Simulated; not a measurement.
# Se4Pr2Rb, r2SCAN: a self-consistent calculation at fixed positions

Program: an electronic-structure code (development build), plane waves with its own PAW datasets. The cell is a crystal's, with a point defect. It was generated, and needn't be a real material.

## Input

Lengths are in Å, energies in eV and positions fractional. Keys for the starting density, mixing and convergence are left out.

```yaml
crystal:
  lattice:
    - [6.569423, 3.746614, 0.022513]
    - [-2.241187, 3.835606, -0.007327]
    - [0.0523, -2.541962, 7.956548]
  atoms:
    - { symbol: Se, position: [0.092101, 0.410458, 0.702346] }
    - { symbol: Se, position: [0.613743, 0.781865, 0.686638] }
    - { symbol: Se, position: [0.387486, 0.19023, 0.295187] }
    - { symbol: Se, position: [0.900754, 0.716297, 0.317828] }
    - { symbol: Pr, position: [0.213166, 0.727316, 0.482809] }
    - { symbol: Pr, position: [0.688103, 0.166469, 0.474348] }
    - { symbol: Rb, position: [0.985732, 0.007566, 0.023388] }
kpoints:
  mp_grid: { grid: [3, 4, 3], shift: [0.5, 0.0, 0.5] }
magnetization:
  spin_polarized: false
scf:
  occupations: { method: fermi_dirac, width: 0.1301 }
  lower_state_search: standard
hamiltonian:
  pseudopotentials: { kind: paw }
  xc: r2scan
basis:
  ecutwfc: 500
```

## Result

- Free energy: -39097.2873 eV per cell, -5585.3268 eV per atom (its zero depends on the PAW datasets)
- Energy extrapolated to zero smearing: -39096.8655 eV per cell
- Valence electrons: 99
- k-points at the start of the run: 19
- Spin: not polarised

Electrons near each atom are the smooth valence density's integral over a sphere (radii in Å: Se 1.40, Pr 1.40, Rb 1.40). The spheres may overlap, only waves up to 11 Å⁻¹ are summed, and the values aren't ionic charges.

| Atom | Electrons |
|---|---|
| Se 1 | 14.99 |
| Se 2 | 15.02 |
| Se 3 | 15.18 |
| Se 4 | 15.24 |
| Pr 5 | 10.37 |
| Pr 6 | 10.40 |
| Rb 7 | 7.46 |

Long-wave Fourier components of the smooth valence density, as its integral over the cell times exp(-iG·r), in electrons:

| h k l | d, Å | Re | Im |
|---|---|---|---|
| 0 0 1 | 7.957 | -35.2 | -3.89 |
| 1 0 0 | 7.476 | 7.92 | 0.78 |
| 1 0 -1 | 5.911 | 9.16 | -1.77 |
| 1 0 1 | 5.079 | 4.69 | -0.39 |
| 0 1 -1 | 4.282 | 10.5 | 5.61 |
| 0 1 0 | 4.275 | 2.27 | 7.25 |
| 0 0 2 | 3.978 | -18.5 | 2.64 |
| 1 -1 0 | 3.795 | 0.95 | 0.01 |
| 1 1 -1 | 3.765 | -12.6 | -6.14 |
| 1 0 -2 | 3.755 | 2.81 | 0.60 |
| 2 0 0 | 3.738 | 6.50 | -6.92 |
| 1 -1 1 | 3.668 | -26.9 | -5.68 |
| 1 1 0 | 3.632 | -25.9 | 15.1 |
| 2 0 -1 | 3.599 | -31.1 | 7.09 |

This state isn't known to be the ground state.
